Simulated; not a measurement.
# Lu2Sn2Au2, a composed functional: a self-consistent calculation at fixed positions

Program: an electronic-structure code (development build), plane waves with its own PAW datasets. The cell is a known structure type with other elements put in, at an estimated volume. It was generated, and needn't be a real material.

## Input

Lengths are in Å, energies in eV and positions fractional. Keys for the starting density, mixing and convergence are left out.

```yaml
crystal:
  lattice:
    - [2.26991, 3.931599, 0.0]
    - [-2.26991, 3.931599, 0.0]
    - [0.0, 0.0, 7.608215]
  atoms:
    - { symbol: Lu, position: [0.0, 0.0, 0.0] }
    - { symbol: Lu, position: [0.0, 0.0, 0.5] }
    - { symbol: Sn, position: [0.3333, 0.3334, 0.295] }
    - { symbol: Sn, position: [0.3334, 0.3333, 0.705] }
    - { symbol: Au, position: [0.6667, 0.6666, 0.222] }
    - { symbol: Au, position: [0.6666, 0.6667, 0.778] }
kpoints:
  mp_grid: { grid: [5, 5, 3], shift: [0.0, 0.0, 0.0] }
magnetization:
  spin_polarized: false
scf:
  occupations: { method: gaussian, width: 0.2324 }
  lower_state_search: "off"
hamiltonian:
  pseudopotentials: { kind: paw }
  xc:
    exchange: { pbe: { weight: 1.0, kappa: 1.047, mu: 0.2102 } }
    correlation: lyp
basis:
  ecutwfc: 420
```

## Result

- Free energy: -67715.0210 eV per cell, -11285.8368 eV per atom (its zero depends on the PAW datasets)
- Energy extrapolated to zero smearing: -67715.0033 eV per cell
- Valence electrons: 116
- k-points at the start of the run: 24
- Spin: not polarised

Electrons near each atom are the smooth valence density's integral over a sphere (radii in Å: Lu 1.40, Sn 1.40, Au 1.40). The spheres may overlap, only waves up to 11 Å⁻¹ are summed, and the values aren't ionic charges.

| Atom | Electrons |
|---|---|
| Lu 1 | 22.75 |
| Lu 2 | 22.90 |
| Sn 3 | 12.53 |
| Sn 4 | 12.53 |
| Au 5 | 18.01 |
| Au 6 | 18.01 |

Long-wave Fourier components of the smooth valence density, as the integral over the cell of the density times exp(-iG·r), in electrons:

| h k l | d, Å | Re | Im |
|---|---|---|---|
| 0 0 1 | 7.608 | -0.95 | 0.00 |
| 0 1 0 | 3.932 | 14.9 | 7.42 |
| 1 0 0 | 3.932 | 14.9 | 7.42 |
| 1 1 0 | 3.932 | 14.9 | -7.42 |
| 0 0 2 | 3.804 | -3.99 | 0.00 |
| 0 1 1 | 3.493 | 0.23 | 8.53 |
| 0 1 -1 | 3.493 | 0.24 | 8.51 |
| 1 0 1 | 3.493 | 0.24 | 8.51 |
| 1 0 -1 | 3.493 | 0.23 | 8.53 |
| 1 1 1 | 3.493 | 0.23 | -8.52 |
| 1 1 -1 | 3.493 | 0.23 | -8.52 |
| 0 1 2 | 2.734 | 48.7 | -6.38 |
| 0 1 -2 | 2.734 | 48.7 | -6.38 |
| 1 0 2 | 2.734 | 48.7 | -6.38 |

This state isn't known to be the ground state.
